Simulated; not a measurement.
# Mg2Bi2Ca, a composed functional: a self-consistent calculation at fixed positions

Program: an electronic-structure code (development build), plane waves with its own PAW datasets. The cell matches entry 7221203 of the Crystallography Open Database, at 1.049 times its volume per atom.

## Input

Lengths are in Å, energies in eV and positions fractional. Keys for the starting density, mixing and convergence are left out.

```yaml
crystal:
  lattice:
    - [2.402801, 4.161772, 0.0]
    - [-2.402801, 4.161772, 0.0]
    - [0.0, 0.0, 7.802752]
  atoms:
    - { symbol: Mg, position: [0.3333, 0.3334, 0.6299] }
    - { symbol: Mg, position: [0.6667, 0.6666, 0.3701] }
    - { symbol: Bi, position: [0.3333, 0.3334, 0.2422] }
    - { symbol: Bi, position: [0.6667, 0.6666, 0.7578] }
    - { symbol: Ca, position: [0.0, 0.0, 0.0] }
kpoints:
  mp_grid: { grid: [4, 4, 3], shift: [0.0, 0.0, 0.5] }
magnetization:
  spin_polarized: false
scf:
  occupations: { method: fermi_dirac }
  lower_state_search: "off"
hamiltonian:
  pseudopotentials: { kind: paw }
  xc:
    exchange: { pbe: { weight: 1.0, kappa: 1.153, mu: 0.2336 } }
    correlation: lda
basis:
  ecutwfc: 420
```

## Result

- Free energy: -30786.7980 eV per cell, -6157.3596 eV per atom (its zero depends on the PAW datasets)
- Energy extrapolated to zero smearing: -30786.7976 eV per cell
- Valence electrons: 60
- k-points at the start of the run: 17
- Spin: not polarised

Electrons near each atom are the smooth valence density's integral over a sphere (radii in Å: Mg 1.40, Bi 1.40, Ca 1.40). The spheres may overlap, only waves up to 11 Å⁻¹ are summed, and the values aren't ionic charges.

| Atom | Electrons |
|---|---|
| Mg 1 | 8.82 |
| Mg 2 | 8.82 |
| Bi 3 | 13.08 |
| Bi 4 | 13.08 |
| Ca 5 | 8.34 |

Long-wave Fourier components of the smooth valence density, as its integral over the cell times exp(-iG·r), in electrons:

| h k l | d, Å | Re | Im |
|---|---|---|---|
| 0 0 1 | 7.803 | -2.53 | 0.00 |
| 0 1 0 | 4.162 | -11.7 | 0.00 |
| 1 0 0 | 4.162 | -11.7 | 0.00 |
| 1 1 0 | 4.162 | -11.7 | 0.00 |
| 0 0 2 | 3.901 | -14.5 | 0.00 |
| 0 1 1 | 3.672 | 4.16 | 0.00 |
| 0 1 -1 | 3.672 | 18.4 | 0.00 |
| 1 0 1 | 3.672 | 4.15 | 0.00 |
| 1 0 -1 | 3.672 | 18.4 | 0.00 |
| 1 1 1 | 3.672 | 18.4 | 0.00 |
| 1 1 -1 | 3.672 | 4.15 | 0.00 |
| 0 1 -2 | 2.846 | 26.4 | 0.00 |
| 1 0 -2 | 2.846 | 26.4 | 0.00 |
| 1 1 2 | 2.846 | 26.4 | 0.00 |

This state isn't known to be the ground state.
